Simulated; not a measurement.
# Rb2Hg, a composed functional: a self-consistent calculation at fixed positions

Program: an electronic-structure code (development build), plane waves with its own PAW datasets. The cell is a known structure type with other elements put in, then strained and with its atoms displaced. It was generated, and needn't be a real material.

## Input

Lengths are in Å, energies in eV and positions fractional. Keys for the starting density, mixing and convergence are left out.

```yaml
crystal:
  lattice:
    - [-0.062489, 4.306817, -0.138112]
    - [4.284553, -0.062489, 0.119999]
    - [1.894034, 2.371916, -7.967135]
  atoms:
    - { symbol: Rb, position: [0.468062, 0.412147, 0.258365] }
    - { symbol: Rb, position: [0.61663, 0.646332, 0.756121] }
    - { symbol: Hg, position: [0.974869, 0.976024, 0.004238] }
kpoints:
  mp_grid: { grid: [3, 3, 1], shift: [0, 0, 0] }
magnetization:
  spin_polarized: false
scf:
  occupations: { method: gaussian, width: 0.0203 }
hamiltonian:
  pseudopotentials: { kind: paw }
  xc:
    exchange: pbe
    correlation: pbe
    exx: { coeff: 0.195, omega: 0.102 }
basis:
  ecutwfc: 420
```

## Result

The hybrid ran on the mesh above. Its free energy and density were then corrected to a 5×4×3 mesh, by adding the change that a PBE run showed between the two meshes.

- Free energy: -20354.4969 eV per cell, -6784.8323 eV per atom (its zero depends on the PAW datasets)
- Valence electrons: 38
- k-points at the start of the run: 5
- Spin: not polarised

Electrons near each atom are the smooth valence density's integral over a sphere (radii in Å: Rb 1.40, Hg 1.40). The spheres may overlap, only waves up to 11 Å⁻¹ are summed, and the values aren't ionic charges.

| Atom | Electrons |
|---|---|
| Rb 1 | 7.47 |
| Rb 2 | 7.46 |
| Hg 3 | 18.56 |

Long-wave Fourier components of the smooth valence density, as its integral over the cell times exp(-iG·r), in electrons:

| h k l | d, Å | Re | Im |
|---|---|---|---|
| 0 0 1 | 7.937 | 18.5 | -0.49 |
| 1 0 1 | 4.216 | 10.5 | 3.62 |
| 0 1 0 | 4.188 | 6.99 | 3.90 |
| 1 0 0 | 4.086 | 5.46 | 5.06 |
| 0 1 1 | 4.076 | 7.93 | 3.60 |
| 0 0 2 | 3.969 | 4.17 | 0.19 |
| 1 0 2 | 3.443 | 21.9 | -1.58 |
| 0 1 -1 | 3.418 | 20.0 | 1.56 |
| 0 1 2 | 3.243 | 19.9 | -0.56 |
| 1 0 -1 | 3.240 | 17.1 | 1.55 |
| 1 -1 0 | 3.074 | 21.0 | -0.58 |
| 1 1 1 | 2.993 | 18.8 | -0.17 |
| 1 -1 1 | 2.950 | 10.0 | 0.05 |
| 1 1 2 | 2.806 | 8.93 | 4.48 |

This state isn't known to be the ground state.
